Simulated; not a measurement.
# K2Zn2Sb2, r2SCAN: a self-consistent calculation at fixed positions

Program: an electronic-structure code (development build), plane waves with its own PAW datasets. The cell is a known structure type with other elements put in, at an estimated volume, with no exact symmetry. It was generated, and needn't be a real material.

## Input

Lengths are in Å, energies in eV and positions fractional. Keys for the starting density, mixing and convergence are left out.

```yaml
crystal:
  lattice:
    - [4.52271407, 0.0141883, 0.03766953]
    - [-2.2490696, 3.74276421, -0.13495133]
    - [0.09113784, -0.32439163, 10.55654398]
  atoms:
    - { symbol: K, position: [0.964656, 0.024525, 0.008931] }
    - { symbol: K, position: [0.999807, 0.072811, 0.496954] }
    - { symbol: Zn, position: [0.31283, 0.628688, 0.760732] }
    - { symbol: Zn, position: [0.71988, 0.391324, 0.227823] }
    - { symbol: Sb, position: [0.269692, 0.694117, 0.24976] }
    - { symbol: Sb, position: [0.7182, 0.35829, 0.746615] }
kpoints:
  mp_grid: { grid: [5, 5, 2], shift: [0.0, 0.5, 0.5] }
magnetization:
  spin_polarized: false
scf:
  occupations: { method: gaussian, width: 0.0126 }
  lower_state_search: "off"
hamiltonian:
  pseudopotentials: { kind: paw }
  xc: r2scan
basis:
  ecutwfc: 500
```

## Result

- Free energy: -22735.9510 eV per cell, -3789.3252 eV per atom (its zero depends on the PAW datasets)
- Energy extrapolated to zero smearing: -22735.9510 eV per cell
- Valence electrons: 72
- k-points at the start of the run: 25
- Spin: not polarised

Electrons near each atom are the smooth valence density's integral over a sphere (radii in Å: K 1.40, Zn 1.40, Sb 1.40). The spheres may overlap, only waves up to 11 Å⁻¹ are summed, and the values aren't ionic charges.

| Atom | Electrons |
|---|---|
| K 1 | 7.85 |
| K 2 | 7.84 |
| Zn 3 | 11.39 |
| Zn 4 | 11.55 |
| Sb 5 | 13.43 |
| Sb 6 | 13.31 |

Long-wave Fourier components of the smooth valence density, as the integral over the cell of the density times exp(-iG·r), in electrons:

| h k l | d, Å | Re | Im |
|---|---|---|---|
| 0 0 1 | 10.540 | 2.10 | -0.53 |
| 0 0 2 | 5.270 | -31.3 | -2.57 |
| 1 0 0 | 3.884 | 3.21 | 1.77 |
| 1 -1 0 | 3.859 | -13.6 | 1.89 |
| 0 1 0 | 3.744 | -12.7 | -0.97 |
| 1 -1 1 | 3.679 | -4.15 | 2.01 |
| 1 0 -1 | 3.664 | 2.33 | 4.82 |
| 1 0 1 | 3.624 | -3.42 | -1.32 |
| 0 1 -1 | 3.599 | -5.90 | 4.10 |
| 1 -1 -1 | 3.570 | 3.16 | -3.59 |
| 0 0 3 | 3.513 | -5.03 | -1.85 |
| 0 1 1 | 3.462 | 4.09 | -1.05 |
| 1 -1 2 | 3.185 | 28.0 | 7.24 |
| 1 0 -2 | 3.152 | 14.3 | 1.34 |

This state isn't known to be the ground state.
